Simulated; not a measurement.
# Tb4Ge8Pt4, r2SCAN: a self-consistent calculation at fixed positions

Program: an electronic-structure code (development build), plane waves with its own PAW datasets. The cell is strained, with displaced atoms. It was generated, and needn't be a real material.

## Input

Lengths are in Å, energies in eV and positions fractional. Keys for the starting density, mixing and convergence are left out.

```yaml
crystal:
  lattice:
    - [0.132595, -0.044073, 8.566267]
    - [4.277008, -0.043445, 0.065931]
    - [1.990388, 8.180562, -4.291439]
  atoms:
    - { symbol: Tb, position: [0.707307, 0.835395, 0.398234] }
    - { symbol: Tb, position: [0.311805, 0.209531, 0.60082] }
    - { symbol: Ge, position: [0.087587, 0.361199, 0.168556] }
    - { symbol: Ge, position: [0.976377, 0.557336, 0.892859] }
    - { symbol: Ge, position: [0.634232, 0.169925, 0.60868] }
    - { symbol: Ge, position: [0.034795, 0.831521, 0.399538] }
    - { symbol: Ge, position: [0.365632, 0.781347, 0.403429] }
    - { symbol: Ge, position: [0.955862, 0.169123, 0.606686] }
    - { symbol: Ge, position: [0.583276, 0.419466, 0.122814] }
    - { symbol: Ge, position: [0.377873, 0.606902, 0.831703] }
    - { symbol: Tb, position: [0.257661, 0.005748, 0.001877] }
    - { symbol: Tb, position: [0.742382, 0.027269, 0.968344] }
    - { symbol: Pt, position: [0.381729, 0.406265, 0.295412] }
    - { symbol: Pt, position: [0.077955, 0.59432, 0.707968] }
    - { symbol: Pt, position: [0.569035, 0.653465, 0.69663] }
    - { symbol: Pt, position: [0.901151, 0.306375, 0.290132] }
kpoints:
  mp_grid: { grid: [3, 4, 3], shift: [0.5, 0.0, 0.5] }
magnetization:
  spin_polarized: false
scf:
  occupations: { method: fermi_dirac }
  lower_state_search: standard
hamiltonian:
  pseudopotentials: { kind: paw }
  xc: r2scan
basis:
  ecutwfc: 500
```

## Result

- Free energy: -124385.2185 eV per cell, -7774.0762 eV per atom (its zero depends on the PAW datasets)
- Energy extrapolated to zero smearing: -124384.9683 eV per cell
- Valence electrons: 260
- k-points at the start of the run: 19
- Spin: not polarised

Electrons near each atom are the smooth valence density's integral over a sphere (radii in Å: Tb 1.40, Ge 1.40, Pt 1.40). The spheres may overlap, only waves up to 11 Å⁻¹ are summed, and the values aren't ionic charges.

| Atom | Electrons |
|---|---|
| Tb 1 | 16.89 |
| Tb 2 | 17.01 |
| Ge 3 | 13.49 |
| Ge 4 | 13.36 |
| Ge 5 | 13.32 |
| Ge 6 | 13.57 |
| Ge 7 | 13.76 |
| Ge 8 | 13.35 |
| Ge 9 | 13.19 |
| Ge 10 | 13.50 |
| Tb 11 | 16.82 |
| Tb 12 | 16.74 |
| Pt 13 | 17.53 |
| Pt 14 | 17.55 |
| Pt 15 | 17.40 |
| Pt 16 | 17.54 |

Long-wave Fourier components of the smooth valence density, as its integral over the cell times exp(-iG·r), in electrons:

| h k l | d, Å | Re | Im |
|---|---|---|---|
| 0 0 1 | 8.179 | -21.6 | 3.11 |
| 1 0 -1 | 7.617 | 0.03 | 2.91 |
| 1 0 0 | 7.556 | -0.69 | -8.41 |
| 1 0 -2 | 4.620 | 0.31 | -1.62 |
| 1 0 1 | 4.579 | 8.22 | -6.11 |
| 2 0 -1 | 4.282 | -31.3 | -15.8 |
| 0 1 0 | 4.156 | -14.3 | -8.02 |
| 0 1 1 | 4.116 | -26.3 | -6.34 |
| 0 0 2 | 4.089 | -7.10 | 2.82 |
| 1 1 0 | 3.873 | 2.60 | 5.90 |
| 2 0 -2 | 3.808 | 3.75 | 9.60 |
| 1 -1 -1 | 3.779 | -13.2 | 3.47 |
| 2 0 0 | 3.778 | 10.5 | 3.28 |
| 1 1 -1 | 3.531 | 8.10 | 1.74 |

This state isn't known to be the ground state.
